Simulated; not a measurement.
# Si2TeIr2, PBEsol with spin-orbit coupling: a self-consistent calculation at fixed positions

Program: an electronic-structure code (development build), plane waves with its own PAW datasets. The cell is a known structure type with other elements put in, then strained and with its atoms displaced. It was generated, and needn't be a real material.

## Input

Lengths are in Å, energies in eV and positions fractional. Keys for the starting density, mixing and convergence are left out.

```yaml
crystal:
  lattice:
    - [-6.7e-05, 4.14632, -0.010626]
    - [4.19671, -6.7e-05, 0.003805]
    - [2.093662, 2.08614, -5.150756]
  atoms:
    - { symbol: Si, position: [0.38756, 0.388471, 0.234151] }
    - { symbol: Si, position: [0.637313, 0.626474, 0.746767] }
    - { symbol: Te, position: [0.015043, 0.009715, 0.993944] }
    - { symbol: Ir, position: [0.761128, 0.250247, 0.507681], spin: 1, spin_axis: [0.35256, 0.35129, -0.86735] }
    - { symbol: Ir, position: [0.257929, 0.746716, 0.50342], spin: 1, spin_axis: [0.35256, 0.35129, -0.86735] }
kpoints:
  mp_grid: { grid: [5, 5, 4], shift: [0.5, 0.5, 0.5] }
magnetization:
  noncollinear: true
  spin_orbit: true
scf:
  occupations: { method: fermi_dirac, width: 0.1018 }
hamiltonian:
  pseudopotentials: { kind: paw_fr }
  xc: pbesol
basis:
  ecutwfc: 420
```

## Result

- Free energy: -31808.5363 eV per cell, -6361.7073 eV per atom (its zero depends on the PAW datasets)
- Energy extrapolated to zero smearing: -31808.5002 eV per cell
- Valence electrons: 58
- k-points at the start of the run: 100
- Spin: spinor wavefunctions, with every site's spin moment under 0.01 μB

Electrons near each atom are the smooth valence density's integral over a sphere (radii in Å: Si 1.40, Te 1.40, Ir 1.40). The spheres may overlap, only waves up to 11 Å⁻¹ are summed, and the values aren't ionic charges.

| Atom | Electrons |
|---|---|
| Si 1 | 3.55 |
| Si 2 | 3.79 |
| Te 3 | 13.90 |
| Ir 4 | 16.05 |
| Ir 5 | 16.05 |

Long-wave Fourier components of the smooth valence density, as its integral over the cell times exp(-iG·r), in electrons:

| h k l | d, Å | Re | Im |
|---|---|---|---|
| 0 0 1 | 5.147 | -14.8 | 1.49 |
| 0 1 0 | 3.889 | 8.28 | -0.56 |
| 0 1 1 | 3.884 | 9.26 | -0.31 |
| 1 0 1 | 3.853 | 7.96 | -0.54 |
| 1 0 0 | 3.839 | 8.84 | -0.86 |
| 1 -1 0 | 2.950 | -8.40 | 1.00 |
| 1 1 1 | 2.950 | -8.44 | 0.47 |
| 0 1 -1 | 2.659 | 9.19 | -0.91 |
| 0 1 2 | 2.654 | 8.61 | 0.22 |
| 1 0 2 | 2.650 | 9.85 | -0.21 |
| 1 0 -1 | 2.637 | 9.17 | -1.21 |
| 0 0 2 | 2.574 | 23.6 | -0.70 |
| 1 -1 1 | 2.565 | 24.6 | -1.69 |
| 1 1 2 | 2.562 | 24.5 | -2.62 |

This state isn't known to be the ground state.
